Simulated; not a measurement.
# Ho2KNiO5, PBE: a self-consistent calculation at fixed positions

Program: an electronic-structure code (development build), plane waves with its own PAW datasets. The cell is a known structure type with other elements put in, at an estimated volume. It was generated, and needn't be a real material.

## Input

Lengths are in Å, energies in eV and positions fractional. Keys for the starting density, mixing and convergence are left out.

```yaml
crystal:
  lattice:
    - [0.0, 5.815011, 0.0]
    - [3.808959, 0.0, 0.0]
    - [1.90448, 2.907505, -5.717467]
  atoms:
    - { symbol: Ho, position: [0.2025, 0.7025, 0.595] }
    - { symbol: Ho, position: [0.7975, 0.2975, 0.405] }
    - { symbol: K, position: [0.5, 0.5, 0.0] }
    - { symbol: Ni, position: [0.0, 0.0, 0.0] }
    - { symbol: O, position: [0.3909, 0.1495, 0.701] }
    - { symbol: O, position: [0.9081, 0.1495, 0.701] }
    - { symbol: O, position: [0.6091, 0.8505, 0.299] }
    - { symbol: O, position: [0.0919, 0.8505, 0.299] }
    - { symbol: O, position: [0.0, 0.5, 0.0] }
kpoints:
  mp_grid: { grid: [4, 5, 3], shift: [0.5, 0.5, 0.5] }
magnetization:
  spin_polarized: false
scf:
  occupations: { method: fermi_dirac, width: 0.0695 }
  lower_state_search: "off"
hamiltonian:
  pseudopotentials: { kind: paw }
  xc: pbe
basis:
  ecutwfc: 420
```

## Result

- Free energy: -32854.9923 eV per cell, -3650.5547 eV per atom (its zero depends on the PAW datasets)
- Energy extrapolated to zero smearing: -32854.6078 eV per cell
- Valence electrons: 99
- k-points at the start of the run: 30
- Spin: not polarised

Electrons near each atom are the smooth valence density's integral over a sphere (radii in Å: Ho 1.40, K 1.40, Ni 1.38, O 0.95). The spheres may overlap, only waves up to 11 Å⁻¹ are summed, and the values aren't ionic charges.

| Atom | Electrons |
|---|---|
| Ho 1 | 18.99 |
| Ho 2 | 18.99 |
| K 3 | 7.85 |
| Ni 4 | 17.79 |
| O 5 | 5.58 |
| O 6 | 5.58 |
| O 7 | 5.58 |
| O 8 | 5.58 |
| O 9 | 5.69 |

Long-wave Fourier components of the smooth valence density, as its integral over the cell times exp(-iG·r), in electrons:

| h k l | d, Å | Re | Im |
|---|---|---|---|
| 0 0 1 | 5.718 | -7.31 | 0.00 |
| 1 0 0 | 5.183 | 25.4 | 0.00 |
| 1 0 1 | 5.183 | 25.4 | 0.00 |
| 0 1 0 | 3.614 | 6.62 | 0.00 |
| 0 1 1 | 3.614 | 6.62 | 0.00 |
| 1 0 2 | 3.188 | -9.85 | 0.00 |
| 1 0 -1 | 3.188 | -9.85 | 0.00 |
| 1 1 1 | 3.186 | -12.8 | 0.00 |
| 1 -1 0 | 3.186 | -12.8 | 0.00 |
| 2 0 1 | 2.908 | 31.4 | 0.00 |
| 0 0 2 | 2.859 | 17.7 | 0.00 |
| 1 1 0 | 2.783 | 34.4 | 0.00 |
| 1 -1 1 | 2.783 | 34.4 | 0.00 |
| 1 -1 -1 | 2.783 | 34.4 | 0.00 |

This state isn't known to be the ground state.
